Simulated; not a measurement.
# PrKTe2, r2SCAN: a self-consistent calculation at fixed positions

Program: an electronic-structure code (development build), plane waves with its own PAW datasets. The cell is strained, with displaced atoms. It was generated, and needn't be a real material.

## Input

Lengths are in Å, energies in eV and positions fractional. Keys for the starting density, mixing and convergence are left out.

```yaml
crystal:
  lattice:
    - [4.505223, 0.005929, 0.000681]
    - [-2.247477, 3.902944, -0.001028]
    - [-0.002219, -2.605341, 7.973091]
  atoms:
    - { symbol: Pr, position: [0.997036, 0.005943, 0.004968] }
    - { symbol: K, position: [0.478842, 0.949682, 0.504299] }
    - { symbol: Te, position: [0.301142, 0.571775, 0.786625] }
    - { symbol: Te, position: [0.737658, 0.482307, 0.217562] }
kpoints:
  mp_grid: { grid: [5, 5, 3], shift: [0.5, 0.0, 0.0] }
magnetization:
  spin_polarized: false
scf:
  occupations: { method: fermi_dirac, width: 0.0403 }
  lower_state_search: standard
hamiltonian:
  pseudopotentials: { kind: paw }
  xc: r2scan
basis:
  ecutwfc: 500
```

## Result

- Free energy: -22485.6658 eV per cell, -5621.4165 eV per atom (its zero depends on the PAW datasets)
- Energy extrapolated to zero smearing: -22485.6240 eV per cell
- Valence electrons: 54
- k-points at the start of the run: 38
- Spin: not polarised

Electrons near each atom are the smooth valence density's integral over a sphere (radii in Å: Pr 1.40, K 1.40, Te 1.40). The spheres may overlap, only waves up to 11 Å⁻¹ are summed, and the values aren't ionic charges.

| Atom | Electrons |
|---|---|
| Pr 1 | 10.38 |
| K 2 | 7.86 |
| Te 3 | 14.28 |
| Te 4 | 14.28 |

Long-wave Fourier components of the smooth valence density, as the integral over the cell of the density times exp(-iG·r), in electrons:

| h k l | d, Å | Re | Im |
|---|---|---|---|
| 0 0 1 | 7.973 | 9.52 | -0.21 |
| 0 0 2 | 3.986 | -7.31 | -0.26 |
| 1 0 0 | 3.856 | -3.12 | -0.11 |
| 0 1 -1 | 3.855 | 3.15 | -2.31 |
| 1 -1 0 | 3.847 | -0.45 | 1.44 |
| 1 0 -1 | 3.714 | -9.13 | 3.74 |
| 0 1 0 | 3.712 | -8.29 | 5.22 |
| 1 -1 1 | 3.707 | -9.09 | -1.83 |
| 1 0 1 | 3.271 | 30.0 | -2.01 |
| 0 1 -2 | 3.271 | 31.2 | -0.77 |
| 1 -1 -1 | 3.265 | 30.9 | 0.89 |
| 1 0 -2 | 3.026 | -3.76 | -0.04 |
| 0 1 1 | 3.025 | -8.15 | -0.17 |
| 1 -1 2 | 3.023 | -5.84 | 1.02 |

This state isn't known to be the ground state. Spin polarisation was switched off, and a magnetic state may lie much lower.
